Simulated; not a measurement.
# PbGeS4Li2, PBE: a self-consistent calculation at fixed positions

Program: an electronic-structure code (development build), plane waves with its own PAW datasets. The cell is strained, with displaced atoms. It was generated, and needn't be a real material.

## Input

Lengths are in Å, energies in eV and positions fractional. Keys for the starting density, mixing and convergence are left out.

```yaml
crystal:
  lattice:
    - [-3.286836, 3.289326, 3.913982]
    - [3.288328, -3.290212, 3.91598]
    - [3.288808, 3.292183, -3.914726]
  atoms:
    - { symbol: Pb, position: [0.021467, 0.00674, 0.03281] }
    - { symbol: Ge, position: [0.514234, 0.480994, 0.979648] }
    - { symbol: S, position: [0.485315, 0.461984, 0.610369] }
    - { symbol: S, position: [0.535711, 0.160449, 0.987939] }
    - { symbol: S, position: [0.867609, 0.877002, 0.411296] }
    - { symbol: S, position: [0.156983, 0.556094, 0.0064] }
    - { symbol: Li, position: [0.750795, 0.211854, 0.476853] }
    - { symbol: Li, position: [0.263359, 0.768298, 0.516467] }
kpoints:
  mp_grid: { grid: [4, 4, 4], shift: [0.5, 0.5, 0.0] }
magnetization:
  spin_polarized: false
scf:
  occupations: { method: fermi_dirac }
  lower_state_search: "off"
hamiltonian:
  pseudopotentials: { kind: paw }
  xc: pbe
basis:
  ecutwfc: 420
```

## Result

- Free energy: -20224.8167 eV per cell, -2528.1021 eV per atom (its zero depends on the PAW datasets)
- Energy extrapolated to zero smearing: -20224.8167 eV per cell
- Valence electrons: 58
- k-points at the start of the run: 32
- Spin: not polarised

Electrons near each atom are the smooth valence density's integral over a sphere (radii in Å: Pb 1.40, Ge 1.40, S 1.32, Li 1.40). The spheres may overlap, only waves up to 11 Å⁻¹ are summed, and the values aren't ionic charges.

| Atom | Electrons |
|---|---|
| Pb 1 | 11.77 |
| Ge 2 | 13.57 |
| S 3 | 5.42 |
| S 4 | 5.59 |
| S 5 | 5.33 |
| S 6 | 5.29 |
| Li 7 | 2.87 |
| Li 8 | 2.75 |

Long-wave Fourier components of the smooth valence density, as its integral over the cell times exp(-iG·r), in electrons:

| h k l | d, Å | Re | Im |
|---|---|---|---|
| 0 1 -1 | 5.039 | -5.53 | 1.89 |
| 1 0 0 | 5.038 | -4.71 | -0.21 |
| 0 1 0 | 5.037 | -3.23 | -1.97 |
| 1 0 -1 | 5.035 | -4.11 | 2.94 |
| 0 0 1 | 4.654 | 18.7 | -0.10 |
| 1 -1 0 | 4.651 | 19.1 | -3.71 |
| 1 1 -1 | 3.915 | 10.0 | 0.02 |
| 1 -1 1 | 3.291 | 12.6 | -3.45 |
| 1 -1 -1 | 3.289 | 10.9 | -3.27 |
| 1 1 0 | 2.996 | 21.5 | 7.69 |
| 0 2 -1 | 2.996 | 18.7 | -6.31 |
| 1 1 -2 | 2.996 | 20.9 | 8.51 |
| 2 0 -1 | 2.994 | 18.7 | -12.0 |
| 0 1 -2 | 2.755 | -1.90 | -0.95 |

This state isn't known to be the ground state.
